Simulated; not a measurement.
# P10Gd2, a composed functional: a self-consistent calculation at fixed positions

Program: an electronic-structure code (development build), plane waves with its own PAW datasets. The cell matches entry 1527792 of the Crystallography Open Database, at 1.006 times its volume per atom.

## Input

Lengths are in Å, energies in eV and positions fractional. Keys for the starting density, mixing and convergence are left out.

```yaml
crystal:
  lattice:
    - [4.938042, 0.0, 0.0]
    - [0.0, 9.465249, 0.0]
    - [-1.171983, 0.0, 5.25176]
  atoms:
    - { symbol: P, position: [0.2805, 0.25, 0.8989] }
    - { symbol: P, position: [0.7195, 0.75, 0.1011] }
    - { symbol: P, position: [0.3824, 0.5912, 0.0435] }
    - { symbol: P, position: [0.6176, 0.0912, 0.9565] }
    - { symbol: P, position: [0.6176, 0.4088, 0.9565] }
    - { symbol: P, position: [0.3824, 0.9088, 0.0435] }
    - { symbol: P, position: [0.2868, 0.5308, 0.4029] }
    - { symbol: P, position: [0.7132, 0.0308, 0.5971] }
    - { symbol: P, position: [0.7132, 0.4692, 0.5971] }
    - { symbol: P, position: [0.2868, 0.9692, 0.4029] }
    - { symbol: Gd, position: [0.0096, 0.25, 0.351] }
    - { symbol: Gd, position: [0.9904, 0.75, 0.649] }
kpoints:
  mp_grid: { grid: [4, 2, 4], shift: [0.0, 0.0, 0.0] }
magnetization:
  spin_polarized: false
scf:
  occupations: { method: fermi_dirac, width: 0.0282 }
  lower_state_search: "off"
hamiltonian:
  pseudopotentials: { kind: paw }
  xc: { exchange: rpw86, correlation: pbe }
basis:
  ecutwfc: 420
```

## Result

- Free energy: -26470.7847 eV per cell, -2205.8987 eV per atom (its zero depends on the PAW datasets)
- Energy extrapolated to zero smearing: -26470.7409 eV per cell
- Valence electrons: 86
- k-points at the start of the run: 20
- Spin: not polarised

Electrons near each atom are the smooth valence density's integral over a sphere (radii in Å: P 1.39, Gd 1.40). The spheres may overlap, only waves up to 11 Å⁻¹ are summed, and the values aren't ionic charges.

| Atom | Electrons |
|---|---|
| P 1 | 4.71 |
| P 2 | 4.71 |
| P 3 | 4.94 |
| P 4 | 4.94 |
| P 5 | 4.94 |
| P 6 | 4.94 |
| P 7 | 4.73 |
| P 8 | 4.73 |
| P 9 | 4.73 |
| P 10 | 4.73 |
| Gd 11 | 15.80 |
| Gd 12 | 15.80 |

Long-wave Fourier components of the smooth valence density, as its integral over the cell times exp(-iG·r), in electrons:

| h k l | d, Å | Re | Im |
|---|---|---|---|
| 0 0 1 | 5.252 | -9.60 | 0.00 |
| 1 0 0 | 4.819 | 14.0 | 0.00 |
| 0 2 0 | 4.733 | -16.9 | 0.00 |
| 0 1 1 | 4.592 | -15.1 | 0.00 |
| 0 1 -1 | 4.592 | 15.1 | 0.00 |
| 1 1 0 | 4.295 | -0.87 | 0.00 |
| 1 -1 0 | 4.295 | 0.87 | 0.00 |
| 1 0 -1 | 4.013 | -15.6 | 0.00 |
| 1 1 -1 | 3.695 | 20.4 | 0.00 |
| 1 -1 -1 | 3.695 | -20.4 | 0.00 |
| 0 2 1 | 3.516 | 6.58 | 0.00 |
| 0 2 -1 | 3.516 | 6.58 | 0.00 |
| 1 2 0 | 3.377 | -26.7 | 0.00 |
| 1 -2 0 | 3.377 | -26.7 | 0.00 |

This state isn't known to be the ground state.
